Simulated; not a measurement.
# TaNiN2, a composed functional: a self-consistent calculation at fixed positions

Program: an electronic-structure code (development build), plane waves with its own PAW datasets. The cell is a known structure type with other elements put in, at an estimated volume. It was generated, and needn't be a real material.

## Input

Lengths are in Å, energies in eV and positions fractional. Keys for the starting density, mixing and convergence are left out.

```yaml
crystal:
  lattice:
    - [3.125785, 0.0, 0.0]
    - [-1.562893, 2.707014, 0.0]
    - [0.0, -1.804673, 5.793737]
  atoms:
    - { symbol: Ta, position: [0.5, 0.0, 0.5] }
    - { symbol: Ni, position: [0.0, 0.0, 0.0] }
    - { symbol: "N", position: [0.119, 0.238, 0.357] }
    - { symbol: "N", position: [0.881, 0.762, 0.643] }
kpoints:
  mp_grid: { grid: [7, 7, 3], shift: [0.0, 0.5, 0.0] }
magnetization:
  spin_polarized: false
scf:
  occupations: { method: fermi_dirac, width: 0.016 }
  lower_state_search: "off"
hamiltonian:
  pseudopotentials: { kind: paw }
  xc: { exchange: pbe, correlation: pbe }
basis:
  ecutwfc: 420
```

## Result

- Free energy: -16539.9673 eV per cell, -4134.9918 eV per atom (its zero depends on the PAW datasets)
- Energy extrapolated to zero smearing: -16539.9663 eV per cell
- Valence electrons: 41
- k-points at the start of the run: 44
- Spin: not polarised

Electrons near each atom are the smooth valence density's integral over a sphere (radii in Å: Ta 1.40, Ni 1.38, N 1.02). The spheres may overlap, only waves up to 11 Å⁻¹ are summed, and the values aren't ionic charges.

| Atom | Electrons |
|---|---|
| Ta 1 | 12.27 |
| Ni 2 | 17.28 |
| N 3 | 5.22 |
| N 4 | 5.22 |

Long-wave Fourier components of the smooth valence density, as its integral over the cell times exp(-iG·r), in electrons:

| h k l | d, Å | Re | Im |
|---|---|---|---|
| 0 0 1 | 5.794 | 0.37 | 0.00 |
| 0 0 2 | 2.897 | 18.2 | 0.00 |
| 0 1 -1 | 2.675 | 11.8 | 0.00 |
| 1 0 0 | 2.675 | 11.8 | 0.00 |
| 1 -1 0 | 2.675 | 11.8 | 0.00 |
| 0 1 0 | 2.584 | 18.3 | 0.00 |
| 1 -1 1 | 2.584 | 18.3 | 0.00 |
| 1 0 -1 | 2.584 | 18.3 | 0.00 |
| 1 0 1 | 2.298 | 10.9 | 0.00 |
| 1 -1 -1 | 2.298 | 10.9 | 0.00 |
| 0 1 -2 | 2.298 | 10.9 | 0.00 |
| 0 1 1 | 2.136 | 3.14 | 0.00 |
| 1 0 -2 | 2.136 | 3.14 | 0.00 |
| 1 -1 2 | 2.136 | 3.14 | 0.00 |

This state isn't known to be the ground state.
